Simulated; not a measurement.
# Cs3YF6, r2SCAN with spin-orbit coupling: a self-consistent calculation at fixed positions

Program: an electronic-structure code (development build), plane waves with its own PAW datasets. The cell is a known structure type with other elements put in, at an estimated volume. It was generated, and needn't be a real material.

## Input

Lengths are in Å, energies in eV and positions fractional. Keys for the starting density, mixing and convergence are left out.

```yaml
crystal:
  lattice:
    - [0.0, 5.006568, 5.006568]
    - [5.006568, 0.0, 5.006568]
    - [5.006568, 5.006568, 0.0]
  atoms:
    - { symbol: Cs, position: [0.5, 0.5, 0.5] }
    - { symbol: Cs, position: [0.25, 0.25, 0.25] }
    - { symbol: Cs, position: [0.75, 0.75, 0.75] }
    - { symbol: "Y", position: [0.0, 0.0, 0.0] }
    - { symbol: F, position: [0.8, 0.2, 0.2] }
    - { symbol: F, position: [0.2, 0.8, 0.2] }
    - { symbol: F, position: [0.2, 0.8, 0.8] }
    - { symbol: F, position: [0.8, 0.2, 0.8] }
    - { symbol: F, position: [0.2, 0.2, 0.8] }
    - { symbol: F, position: [0.8, 0.8, 0.2] }
kpoints:
  mp_grid: { grid: [3, 3, 3], shift: [0.0, 0.0, 0.0] }
magnetization:
  noncollinear: true
  spin_orbit: true
scf:
  occupations: { method: fermi_dirac }
hamiltonian:
  pseudopotentials: { kind: paw_fr }
  xc: r2scan
basis:
  ecutwfc: 500
```

## Result

- Free energy: -25748.8305 eV per cell, -2574.8831 eV per atom (its zero depends on the PAW datasets)
- Energy extrapolated to zero smearing: -25748.8305 eV per cell
- Valence electrons: 80
- k-points at the start of the run: 4
- Spin: spinor wavefunctions, with every site's spin moment under 0.01 μB

Electrons near each atom are the smooth valence density's integral over a sphere (radii in Å: Cs 1.40, Y 1.40, F 0.96). The spheres may overlap, only waves up to 11 Å⁻¹ are summed, and the values aren't ionic charges.

| Atom | Electrons |
|---|---|
| Cs 1 | 6.70 |
| Cs 2 | 6.65 |
| Cs 3 | 6.65 |
| Y 4 | 9.90 |
| F 5 | 6.78 |
| F 6 | 6.78 |
| F 7 | 6.78 |
| F 8 | 6.78 |
| F 9 | 6.78 |
| F 10 | 6.78 |

Long-wave Fourier components of the smooth valence density, as its integral over the cell times exp(-iG·r), in electrons:

| h k l | d, Å | Re | Im |
|---|---|---|---|
| 0 0 1 | 5.781 | 14.6 | 0.00 |
| 0 1 0 | 5.781 | 14.6 | 0.00 |
| 1 0 0 | 5.781 | 14.6 | 0.00 |
| 1 1 1 | 5.781 | 14.6 | 0.00 |
| 0 1 1 | 5.007 | 18.0 | 0.00 |
| 1 0 1 | 5.007 | 18.0 | 0.00 |
| 1 1 0 | 5.007 | 18.0 | 0.00 |
| 0 1 -1 | 3.540 | 10.7 | 0.00 |
| 1 0 -1 | 3.540 | 10.7 | 0.00 |
| 1 1 2 | 3.540 | 10.7 | 0.00 |
| 1 -1 0 | 3.540 | 10.7 | 0.00 |
| 1 2 1 | 3.540 | 10.7 | 0.00 |
| 2 1 1 | 3.540 | 10.7 | 0.00 |
| 0 1 2 | 3.019 | 0.17 | 0.00 |

This state isn't known to be the ground state.
